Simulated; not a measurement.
# KF3Co, PBEsol +U: a self-consistent calculation at fixed positions

Program: an electronic-structure code (development build), plane waves with its own PAW datasets. The cell is strained, with displaced atoms. It was generated, and needn't be a real material.

## Input

Lengths are in Å, energies in eV and positions fractional. Keys for the starting density, mixing and convergence are left out.

```yaml
crystal:
  lattice:
    - [4.016183, -0.06071, -0.03573]
    - [-0.06071, 3.834441, 0.039415]
    - [-0.03573, 0.039415, 4.159102]
  atoms:
    - { symbol: K, position: [0.034697, 0.014469, 0.010613] }
    - { symbol: F, position: [0.006281, 0.507604, 0.49538] }
    - { symbol: F, position: [0.462382, 0.989521, 0.485675] }
    - { symbol: F, position: [0.497075, 0.469781, 0.993092] }
    - { symbol: Co, position: [0.52919, 0.49843, 0.5155] }
kpoints:
  mp_grid: { grid: [5, 5, 4], shift: [0.5, 0.5, 0.0] }
magnetization:
  spin_polarized: true
scf:
  occupations: { method: fermi_dirac }
hamiltonian:
  pseudopotentials: { kind: paw }
  xc: pbesol
  hubbard:
    projectors: all-electron-ortho-atomic
    sites:
      - { species: Co, l: d, u_eff: 3.52 }
      - { species: F, l: p, u_eff: 0.0 }
    v: [{ species: [Co, F], l: [d, p], v: 1.51, r_cut: 2.294 }]
basis:
  ecutwfc: 420
```

## Result

- Free energy: -9012.1673 eV per cell, -1802.4335 eV per atom (its zero depends on the PAW datasets)
- Energy extrapolated to zero smearing: -9012.1673 eV per cell
- Valence electrons: 47
- k-points at the start of the run: 51
- Spin: collinear
- Total spin moment of the cell: about 3.0 μB

Electrons near each atom are the smooth valence density's integral over a sphere (radii in Å: K 1.40, F 0.96, Co 1.39). The spheres may overlap, only waves up to 11 Å⁻¹ are summed, and the values aren't ionic charges. The spin moments are the program's own, from other spheres that don't overlap.

| Atom | Electrons | Spin moment, μB |
|---|---|---|
| K 1 | 7.85 | 0.00 |
| F 2 | 6.73 | 0.08 |
| F 3 | 6.75 | 0.09 |
| F 4 | 6.72 | 0.07 |
| Co 5 | 16.78 | 2.49 |

Long-wave Fourier components of the smooth valence density, as its integral over the cell times exp(-iG·r), in electrons:

| h k l | d, Å | Re | Im |
|---|---|---|---|
| 0 0 1 | 4.158 | -13.8 | 0.47 |
| 1 0 0 | 4.014 | -13.6 | -0.63 |
| 0 1 0 | 3.833 | -13.7 | -1.15 |
| 1 0 -1 | 2.913 | 11.5 | -0.50 |
| 1 0 1 | 2.864 | 10.7 | -3.30 |
| 0 1 1 | 2.846 | 11.7 | -3.99 |
| 1 -1 0 | 2.816 | 11.2 | -4.78 |
| 0 1 -1 | 2.791 | 11.4 | 0.12 |
| 1 1 0 | 2.731 | 11.0 | -3.48 |
| 1 -1 -1 | 2.360 | 6.93 | 0.09 |
| 1 -1 1 | 2.304 | 6.94 | 3.14 |
| 1 1 1 | 2.285 | 6.28 | 4.15 |
| 1 1 -1 | 2.280 | 6.38 | 1.12 |
| 0 0 2 | 2.079 | 25.2 | -0.99 |

This state isn't known to be the ground state.
